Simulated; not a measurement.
# Mn2Ge4, PBE: a self-consistent calculation at fixed positions

Program: an electronic-structure code (development build), plane waves with its own PAW datasets. The cell is a known structure type with other elements put in, at an estimated volume. It was generated, and needn't be a real material.

## Input

Lengths are in Å, energies in eV and positions fractional. Keys for the starting density, mixing and convergence are left out.

```yaml
crystal:
  lattice:
    - [0.0, 0.0, 4.93174017]
    - [3.02231257, -3.02231257, 2.46587008]
    - [3.02231257, 3.02231257, -2.46587008]
  atoms:
    - { symbol: Mn, position: [0.25, 0.0, 0.0], spin: 4.5 }
    - { symbol: Mn, position: [0.75, 0.0, 0.0], spin: 4.5 }
    - { symbol: Ge, position: [0.16143, 0.17714, 0.5], spin: 0.0 }
    - { symbol: Ge, position: [0.33857, 0.5, 0.17714], spin: 0.0 }
    - { symbol: Ge, position: [0.83857, 0.82286, 0.5], spin: 0.0 }
    - { symbol: Ge, position: [0.66143, 0.5, 0.82286], spin: 0.0 }
kpoints:
  mp_grid: { grid: [5, 4, 4], shift: [0.0, 0.0, 0.0] }
magnetization:
  spin_polarized: true
scf:
  occupations: { method: fermi_dirac, width: 0.0156 }
hamiltonian:
  pseudopotentials: { kind: paw }
  xc: pbe
basis:
  ecutwfc: 420
```

## Result

- Free energy: -24977.7986 eV per cell, -4162.9664 eV per atom (its zero depends on the PAW datasets)
- Energy extrapolated to zero smearing: -24977.7974 eV per cell
- Valence electrons: 86
- k-points at the start of the run: 27
- Spin: collinear
- Total spin moment of the cell: about 3.5 μB

Electrons near each atom are the smooth valence density's integral over a sphere (radii in Å: Mn 1.40, Ge 1.40). The spheres may overlap, only waves up to 11 Å⁻¹ are summed, and the values aren't ionic charges. The spin moments are the program's own, from other spheres that don't overlap.

| Atom | Electrons | Spin moment, μB |
|---|---|---|
| Mn 1 | 15.06 | 1.86 |
| Mn 2 | 15.06 | 1.86 |
| Ge 3 | 12.97 | -0.06 |
| Ge 4 | 12.97 | -0.06 |
| Ge 5 | 12.97 | -0.06 |
| Ge 6 | 12.97 | -0.06 |

Long-wave Fourier components of the smooth valence density, as its integral over the cell times exp(-iG·r), in electrons:

| h k l | d, Å | Re | Im |
|---|---|---|---|
| 0 1 0 | 4.274 | 12.1 | 0.00 |
| 0 0 1 | 4.274 | 12.1 | 0.00 |
| 0 1 1 | 3.022 | 3.91 | 0.00 |
| 0 1 -1 | 3.022 | 3.91 | 0.00 |
| 2 1 -1 | 2.466 | 16.1 | 0.00 |
| 1 0 1 | 2.370 | -25.2 | 0.00 |
| 1 2 0 | 2.370 | -25.2 | 0.00 |
| 1 -1 0 | 2.370 | 25.2 | 0.00 |
| 1 0 -2 | 2.370 | 25.2 | 0.00 |
| 1 1 1 | 2.370 | 25.2 | 0.00 |
| 1 1 -2 | 2.370 | -25.2 | 0.00 |
| 1 2 -1 | 2.370 | 25.2 | 0.00 |
| 1 -1 -1 | 2.370 | -25.2 | 0.00 |
| 0 2 0 | 2.137 | 21.9 | 0.00 |

This state isn't known to be the ground state.
